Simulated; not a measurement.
# BaF6Cr, PBE: a self-consistent calculation at fixed positions

Program: an electronic-structure code (development build), plane waves with its own PAW datasets. The cell matches entry 1525278 of the Crystallography Open Database, at 0.986 times its volume per atom.

## Input

Lengths are in Å, energies in eV and positions fractional. Keys for the starting density, mixing and convergence are left out.

```yaml
crystal:
  lattice:
    - [3.64731, 2.105774, 2.368163]
    - [-3.64731, 2.105774, 2.368163]
    - [0.0, -4.211548, 2.368163]
  atoms:
    - { symbol: Ba, position: [0.5, 0.5, 0.5] }
    - { symbol: F, position: [0.26, 0.897, 0.26] }
    - { symbol: F, position: [0.26, 0.26, 0.897] }
    - { symbol: F, position: [0.897, 0.26, 0.26] }
    - { symbol: F, position: [0.74, 0.103, 0.74] }
    - { symbol: F, position: [0.103, 0.74, 0.74] }
    - { symbol: F, position: [0.74, 0.74, 0.103] }
    - { symbol: Cr, position: [0.0, 0.0, 0.0] }
kpoints:
  mp_grid: { grid: [4, 4, 4], shift: [0.5, 0.5, 0.5] }
magnetization:
  spin_polarized: false
scf:
  occupations: { method: gaussian, width: 0.034 }
  lower_state_search: "off"
hamiltonian:
  pseudopotentials: { kind: paw }
  xc: pbe
basis:
  ecutwfc: 420
```

## Result

- Free energy: -14184.1832 eV per cell, -1773.0229 eV per atom (its zero depends on the PAW datasets)
- Energy extrapolated to zero smearing: -14184.1738 eV per cell
- Valence electrons: 66
- k-points at the start of the run: 10
- Spin: not polarised

Electrons near each atom are the smooth valence density's integral over a sphere (radii in Å: Ba 1.40, F 0.96, Cr 1.40). The spheres may overlap, only waves up to 11 Å⁻¹ are summed, and the values aren't ionic charges.

| Atom | Electrons |
|---|---|
| Ba 1 | 7.32 |
| F 2 | 6.72 |
| F 3 | 6.72 |
| F 4 | 6.72 |
| F 5 | 6.72 |
| F 6 | 6.72 |
| F 7 | 6.72 |
| Cr 8 | 15.40 |

Long-wave Fourier components of the smooth valence density, as its integral over the cell times exp(-iG·r), in electrons:

| h k l | d, Å | Re | Im |
|---|---|---|---|
| 0 0 1 | 4.721 | 13.8 | 0.00 |
| 0 1 0 | 4.721 | 13.8 | 0.00 |
| 1 0 0 | 4.721 | 13.8 | 0.00 |
| 1 -1 0 | 3.647 | 11.2 | 0.00 |
| 1 0 -1 | 3.647 | 11.2 | 0.00 |
| 0 1 -1 | 3.647 | 11.2 | 0.00 |
| 0 1 1 | 3.096 | 14.2 | 0.00 |
| 1 0 1 | 3.096 | 14.2 | 0.00 |
| 1 1 0 | 3.096 | 14.2 | 0.00 |
| 1 -1 1 | 2.886 | 15.1 | 0.00 |
| 1 -1 -1 | 2.886 | 15.1 | 0.00 |
| 1 1 -1 | 2.886 | 15.1 | 0.00 |
| 1 1 1 | 2.368 | -18.7 | 0.00 |
| 0 0 2 | 2.360 | -6.32 | 0.00 |

This state isn't known to be the ground state.
